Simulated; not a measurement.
# KDyS2, r2SCAN: a self-consistent calculation at fixed positions

Program: an electronic-structure code (development build), plane waves with its own PAW datasets. The cell is strained, with displaced atoms. It was generated, and needn't be a real material.

## Input

Lengths are in Å, energies in eV and positions fractional. Keys for the starting density, mixing and convergence are left out.

```yaml
crystal:
  lattice:
    - [2.045278, 3.520466, -0.004064]
    - [-2.007592, 3.498708, 0.015938]
    - [-2.056356, 1.171389, 7.40323]
  atoms:
    - { symbol: K, position: [0.991128, 0.008976, 0.989339] }
    - { symbol: Dy, position: [0.505121, 0.984005, 0.512383] }
    - { symbol: S, position: [0.231454, 0.532599, 0.697637] }
    - { symbol: S, position: [0.776742, 0.468408, 0.301603] }
kpoints:
  mp_grid: { grid: [5, 5, 3], shift: [0.5, 0.5, 0.0] }
magnetization:
  spin_polarized: false
scf:
  occupations: { method: fermi_dirac }
  lower_state_search: standard
hamiltonian:
  pseudopotentials: { kind: paw }
  xc: r2scan
basis:
  ecutwfc: 500
```

## Result

- Free energy: -13975.7480 eV per cell, -3493.9370 eV per atom (its zero depends on the PAW datasets)
- Energy extrapolated to zero smearing: -13975.6229 eV per cell
- Valence electrons: 41
- k-points at the start of the run: 38
- Spin: not polarised

Electrons near each atom are the smooth valence density's integral over a sphere (radii in Å: K 1.40, Dy 1.40, S 1.32). The spheres may overlap, only waves up to 11 Å⁻¹ are summed, and the values aren't ionic charges.

| Atom | Electrons |
|---|---|
| K 1 | 7.85 |
| Dy 2 | 17.75 |
| S 3 | 5.44 |
| S 4 | 5.35 |

Long-wave Fourier components of the smooth valence density, as the integral over the cell of the density times exp(-iG·r), in electrons:

| h k l | d, Å | Re | Im |
|---|---|---|---|
| 0 0 1 | 7.391 | -13.6 | 1.89 |
| 0 0 2 | 3.696 | 14.2 | -1.45 |
| 1 0 0 | 3.479 | -7.10 | 0.72 |
| 1 1 0 | 3.464 | -7.63 | -0.94 |
| 0 1 1 | 3.456 | -7.20 | -0.27 |
| 1 0 -1 | 3.367 | 12.7 | 0.73 |
| 1 1 1 | 3.349 | 12.8 | 0.41 |
| 0 1 0 | 3.322 | 12.6 | 1.06 |
| 0 1 2 | 2.969 | 22.2 | -0.29 |
| 1 0 1 | 2.966 | 22.1 | -0.87 |
| 1 1 -1 | 2.961 | 22.2 | 1.32 |
| 1 0 -2 | 2.769 | -4.85 | -1.88 |
| 1 1 2 | 2.757 | -4.61 | 1.57 |
| 0 1 -1 | 2.731 | -4.71 | -2.66 |

This state isn't known to be the ground state. Spin polarisation was switched off, and a magnetic state may lie much lower.
